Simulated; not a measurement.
# TaS6Ag2, PBE: a self-consistent calculation at fixed positions

Program: an electronic-structure code (development build), plane waves with its own PAW datasets. The cell is a crystal's, with a point defect. It was generated, and needn't be a real material.

## Input

Lengths are in Å, energies in eV and positions fractional. Keys for the starting density, mixing and convergence are left out.

```yaml
crystal:
  lattice:
    - [3.478862, -0.000351, 0.001004]
    - [1.740162, -7.234565, -0.002438]
    - [-0.002306, -0.003241, -7.979599]
  atoms:
    - { symbol: Ta, position: [0.183387, 0.500286, 0.716259] }
    - { symbol: S, position: [0.856265, 0.238357, 0.711827] }
    - { symbol: S, position: [0.064708, 0.855273, 0.245305] }
    - { symbol: Ag, position: [0.017864, 0.006895, 0.496631] }
    - { symbol: Ag, position: [0.991906, 0.004757, 0.99713] }
    - { symbol: S, position: [0.646767, 0.66112, 0.590776] }
    - { symbol: S, position: [0.314863, 0.421917, 0.073856] }
    - { symbol: S, position: [0.288919, 0.365086, 0.448675] }
    - { symbol: S, position: [0.6489, 0.639566, 0.90695] }
kpoints:
  mp_grid: { grid: [5, 3, 3], shift: [0.0, 0.5, 0.5] }
magnetization:
  spin_polarized: false
scf:
  occupations: { method: fermi_dirac }
  lower_state_search: "off"
hamiltonian:
  pseudopotentials: { kind: paw }
  xc: pbe
basis:
  ecutwfc: 420
```

## Result

- Free energy: -30524.2071 eV per cell, -3391.5786 eV per atom (its zero depends on the PAW datasets)
- Energy extrapolated to zero smearing: -30524.0985 eV per cell
- Valence electrons: 87
- k-points at the start of the run: 23
- Spin: not polarised

Electrons near each atom are the smooth valence density's integral over a sphere (radii in Å: Ta 1.40, S 1.32, Ag 1.40). The spheres may overlap, only waves up to 11 Å⁻¹ are summed, and the values aren't ionic charges.

| Atom | Electrons |
|---|---|
| Ta 1 | 11.56 |
| S 2 | 5.36 |
| S 3 | 5.27 |
| Ag 4 | 18.08 |
| Ag 5 | 17.97 |
| S 6 | 5.54 |
| S 7 | 4.93 |
| S 8 | 5.15 |
| S 9 | 5.26 |

Long-wave Fourier components of the smooth valence density, as its integral over the cell times exp(-iG·r), in electrons:

| h k l | d, Å | Re | Im |
|---|---|---|---|
| 0 0 1 | 7.980 | -3.87 | 12.7 |
| 0 1 0 | 7.234 | 13.2 | -0.31 |
| 0 1 1 | 5.362 | 3.08 | -10.3 |
| 0 1 -1 | 5.357 | -0.99 | 15.1 |
| 0 0 2 | 3.990 | 23.0 | -5.01 |
| 0 2 0 | 3.617 | 31.2 | 0.44 |
| 0 1 2 | 3.495 | 26.8 | 3.11 |
| 0 1 -2 | 3.493 | 28.4 | -6.21 |
| 1 1 0 | 3.383 | 25.5 | 4.37 |
| 1 0 0 | 3.382 | 29.3 | -7.19 |
| 0 2 1 | 3.296 | 9.97 | 3.04 |
| 0 2 -1 | 3.293 | -6.79 | -3.39 |
| 1 0 -1 | 3.115 | 0.34 | 2.41 |
| 1 1 -1 | 3.115 | 0.38 | 4.93 |

This state isn't known to be the ground state.
